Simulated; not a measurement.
# Cd4Pd4Eu4, PBE: a self-consistent calculation at fixed positions

Program: an electronic-structure code (development build), plane waves with its own PAW datasets. The cell is disordered. It was generated, and needn't be a real material.

## Input

Lengths are in Å, energies in eV and positions fractional. Keys for the starting density, mixing and convergence are left out.

```yaml
crystal:
  lattice:
    - [5.999128, -0.396563, -1.411873]
    - [1.116338, 6.794164, 0.2516]
    - [0.298999, -0.900356, 7.559346]
  atoms:
    - { symbol: Cd, position: [0.538967, 0.30656, 0.868018] }
    - { symbol: Cd, position: [0.874113, 0.118452, 0.084877] }
    - { symbol: Cd, position: [0.255537, 0.015504, 0.897867] }
    - { symbol: Cd, position: [0.860797, 0.562732, 0.657525] }
    - { symbol: Pd, position: [0.178026, 0.331821, 0.290445] }
    - { symbol: Pd, position: [0.60208, 0.565247, 0.332673] }
    - { symbol: Pd, position: [0.385993, 0.58927, 0.636666] }
    - { symbol: Pd, position: [0.16622, 0.261876, 0.625754] }
    - { symbol: Eu, position: [0.191049, 0.595175, 0.004092] }
    - { symbol: Eu, position: [0.255213, 0.906348, 0.375096] }
    - { symbol: Eu, position: [0.787133, 0.995396, 0.563732] }
    - { symbol: Eu, position: [0.671145, 0.734626, 0.987832] }
kpoints:
  mp_grid: { grid: [3, 3, 3], shift: [0.5, 0.0, 0.0] }
magnetization:
  spin_polarized: false
scf:
  occupations: { method: fermi_dirac }
  lower_state_search: "off"
hamiltonian:
  pseudopotentials: { kind: paw }
  xc: pbe
basis:
  ecutwfc: 420
```

## Result

- Free energy: -95949.8135 eV per cell, -7995.8178 eV per atom (its zero depends on the PAW datasets)
- Energy extrapolated to zero smearing: -95948.0629 eV per cell
- Valence electrons: 220
- k-points at the start of the run: 14
- Spin: not polarised

Electrons near each atom are the smooth valence density's integral over a sphere (radii in Å: Cd 1.40, Pd 1.40, Eu 1.40). The spheres may overlap, only waves up to 11 Å⁻¹ are summed, and the values aren't ionic charges.

| Atom | Electrons |
|---|---|
| Cd 1 | 18.87 |
| Cd 2 | 18.80 |
| Cd 3 | 18.78 |
| Cd 4 | 18.85 |
| Pd 5 | 17.14 |
| Pd 6 | 17.11 |
| Pd 7 | 17.19 |
| Pd 8 | 17.31 |
| Eu 9 | 14.82 |
| Eu 10 | 14.75 |
| Eu 11 | 14.70 |
| Eu 12 | 14.82 |

Long-wave Fourier components of the smooth valence density, as its integral over the cell times exp(-iG·r), in electrons:

| h k l | d, Å | Re | Im |
|---|---|---|---|
| 0 0 1 | 7.479 | 3.71 | 20.7 |
| 0 1 0 | 6.852 | -16.6 | -7.96 |
| 1 0 0 | 6.057 | -2.62 | -17.6 |
| 0 1 -1 | 5.210 | 12.1 | 2.70 |
| 1 0 -1 | 5.173 | -3.22 | 11.8 |
| 0 1 1 | 4.909 | 17.5 | -12.2 |
| 1 1 0 | 4.714 | 4.61 | -19.2 |
| 1 -1 0 | 4.381 | 34.6 | 12.9 |
| 1 1 -1 | 4.353 | 24.2 | 21.5 |
| 1 0 1 | 4.348 | -5.88 | -3.58 |
| 1 -1 -1 | 3.936 | -33.9 | -5.88 |
| 0 0 2 | 3.740 | 13.9 | -1.80 |
| 1 1 1 | 3.702 | 0.48 | 1.38 |
| 1 -1 1 | 3.641 | 11.1 | -12.4 |

This state isn't known to be the ground state.
